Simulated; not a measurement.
# CeP2O6H2, PBE: a self-consistent calculation at fixed positions

Program: an electronic-structure code (development build), plane waves with its own PAW datasets. The cell is strained, with displaced atoms. It was generated, and needn't be a real material.

## Input

Lengths are in Å, energies in eV and positions fractional. Keys for the starting density, mixing and convergence are left out.

```yaml
crystal:
  lattice:
    - [2.927259, 5.155646, -0.117585]
    - [-2.841899, 5.106363, 0.011084]
    - [-0.126949, -0.060666, 5.651141]
  atoms:
    - { symbol: Ce, position: [0.017186, 0.000459, 0.499598] }
    - { symbol: P, position: [0.672608, 0.656735, 0.201606] }
    - { symbol: P, position: [0.335988, 0.3372, 0.791099] }
    - { symbol: O, position: [0.817435, 0.81527, 0.283499] }
    - { symbol: O, position: [0.372573, 0.809326, 0.270806] }
    - { symbol: O, position: [0.822531, 0.373444, 0.275266] }
    - { symbol: O, position: [0.6191, 0.191319, 0.717962] }
    - { symbol: O, position: [0.189267, 0.178157, 0.711295] }
    - { symbol: O, position: [0.180726, 0.632363, 0.71602] }
    - { symbol: H, position: [0.67222, 0.660921, 0.939103] }
    - { symbol: H, position: [0.348903, 0.328538, 0.063552] }
kpoints:
  mp_grid: { grid: [4, 4, 3], shift: [0.5, 0.0, 0.0] }
magnetization:
  spin_polarized: false
scf:
  occupations: { method: fermi_dirac }
  lower_state_search: "off"
hamiltonian:
  pseudopotentials: { kind: paw }
  xc: pbe
basis:
  ecutwfc: 420
```

## Result

- Free energy: -11530.8851 eV per cell, -1048.2623 eV per atom (its zero depends on the PAW datasets)
- Energy extrapolated to zero smearing: -11530.8842 eV per cell
- Valence electrons: 60
- k-points at the start of the run: 24
- Spin: not polarised

Electrons near each atom are the smooth valence density's integral over a sphere (radii in Å: Ce 1.40, P 1.39, O 0.95, H 0.66). The spheres may overlap, only waves up to 11 Å⁻¹ are summed, and the values aren't ionic charges.

| Atom | Electrons |
|---|---|
| Ce 1 | 9.39 |
| P 2 | 8.33 |
| P 3 | 8.29 |
| O 4 | 5.78 |
| O 5 | 5.82 |
| O 6 | 5.98 |
| O 7 | 5.88 |
| O 8 | 5.82 |
| O 9 | 5.91 |
| H 10 | 0.71 |
| H 11 | 0.67 |

Long-wave Fourier components of the smooth valence density, as its integral over the cell times exp(-iG·r), in electrons:

| h k l | d, Å | Re | Im |
|---|---|---|---|
| 0 0 1 | 5.646 | -11.4 | -0.18 |
| 1 1 0 | 5.130 | 5.11 | -0.80 |
| 1 0 0 | 5.060 | 5.15 | -1.03 |
| 0 1 0 | 4.991 | 4.80 | 0.14 |
| 1 0 -1 | 3.864 | -22.8 | 1.65 |
| 1 1 -1 | 3.836 | 7.37 | 0.13 |
| 0 1 1 | 3.793 | 6.41 | 0.64 |
| 1 1 1 | 3.758 | -21.7 | 0.20 |
| 0 1 -1 | 3.688 | -21.7 | -0.03 |
| 1 0 1 | 3.679 | 6.33 | 0.43 |
| 2 1 0 | 2.962 | 0.73 | -1.84 |
| 1 2 0 | 2.921 | 0.56 | -0.06 |
| 1 -1 0 | 2.882 | 0.56 | -1.41 |
| 0 0 2 | 2.823 | -20.9 | -1.36 |

This state isn't known to be the ground state.
